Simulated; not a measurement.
# Ti2N2Br2, a composed functional: a self-consistent calculation at fixed positions

Program: an electronic-structure code (development build), plane waves with its own PAW datasets. The cell is strained, with displaced atoms. It was generated, and needn't be a real material.

## Input

Lengths are in Å, energies in eV and positions fractional. Keys for the starting density, mixing and convergence are left out.

```yaml
crystal:
  lattice:
    - [4.121432, 0.056257, 0.02638]
    - [0.047977, 3.307209, -0.039214]
    - [0.055971, -0.097561, 8.093235]
  atoms:
    - { symbol: Ti, position: [0.990316, 0.500847, 0.081517], spin: 1.0 }
    - { symbol: Ti, position: [0.509468, 0.982718, 0.922089], spin: 1.0 }
    - { symbol: "N", position: [0.0022, 0.009946, 0.949404], spin: 0.0 }
    - { symbol: "N", position: [0.499479, 0.489702, 0.045494], spin: 0.0 }
    - { symbol: Br, position: [0.00756, 0.001764, 0.330227], spin: 0.0 }
    - { symbol: Br, position: [0.493181, 0.510964, 0.670032], spin: 0.0 }
kpoints:
  mp_grid: { grid: [3, 3, 1], shift: [0, 0, 0] }
magnetization:
  spin_polarized: true
scf:
  occupations: { method: fermi_dirac }
hamiltonian:
  pseudopotentials: { kind: paw }
  xc: { preset: r2scan0, exx: 0.23 }
basis:
  ecutwfc: 500
```

## Result

The hybrid ran on the mesh above. Its free energy and density were then corrected to a 5×5×3 mesh, by adding the change that an r2SCAN run showed between the two meshes.

- Free energy: -11369.4282 eV per cell, -1894.9047 eV per atom (its zero depends on the PAW datasets)
- Valence electrons: 48
- k-points at the start of the run: 5
- Spin: collinear, with every site's spin moment under 0.01 μB

Electrons near each atom are the smooth valence density's integral over a sphere (radii in Å: Ti 1.40, N 1.02, Br 1.40). The spheres may overlap, only waves up to 11 Å⁻¹ are summed, and the values aren't ionic charges.

| Atom | Electrons |
|---|---|
| Ti 1 | 11.44 |
| Ti 2 | 11.54 |
| N 3 | 5.05 |
| N 4 | 5.09 |
| Br 5 | 6.14 |
| Br 6 | 6.14 |

Long-wave Fourier components of the smooth valence density, as the integral over the cell of the density times exp(-iG·r), in electrons:

| h k l | d, Å | Re | Im |
|---|---|---|---|
| 0 0 1 | 8.091 | 22.2 | -0.05 |
| 1 0 0 | 4.120 | -0.01 | 0.59 |
| 0 0 2 | 4.045 | 11.4 | 0.00 |
| 1 0 1 | 3.692 | -0.12 | -11.3 |
| 1 0 -1 | 3.651 | -0.14 | 13.1 |
| 0 1 0 | 3.305 | -0.04 | 0.60 |
| 0 1 -1 | 3.086 | 0.57 | -3.49 |
| 0 1 1 | 3.034 | -0.56 | 3.94 |
| 1 0 2 | 2.907 | -0.34 | -2.85 |
| 1 0 -2 | 2.867 | -0.44 | 4.03 |
| 0 0 3 | 2.697 | 9.58 | 0.15 |
| 1 1 0 | 2.615 | -2.21 | -0.89 |
| 0 1 -2 | 2.591 | 0.50 | -17.4 |
| 1 -1 0 | 2.543 | -2.33 | 0.75 |

This state isn't known to be the ground state. A hybrid can settle in a wrong state on a partly filled d or f shell, so these values are doubtful.
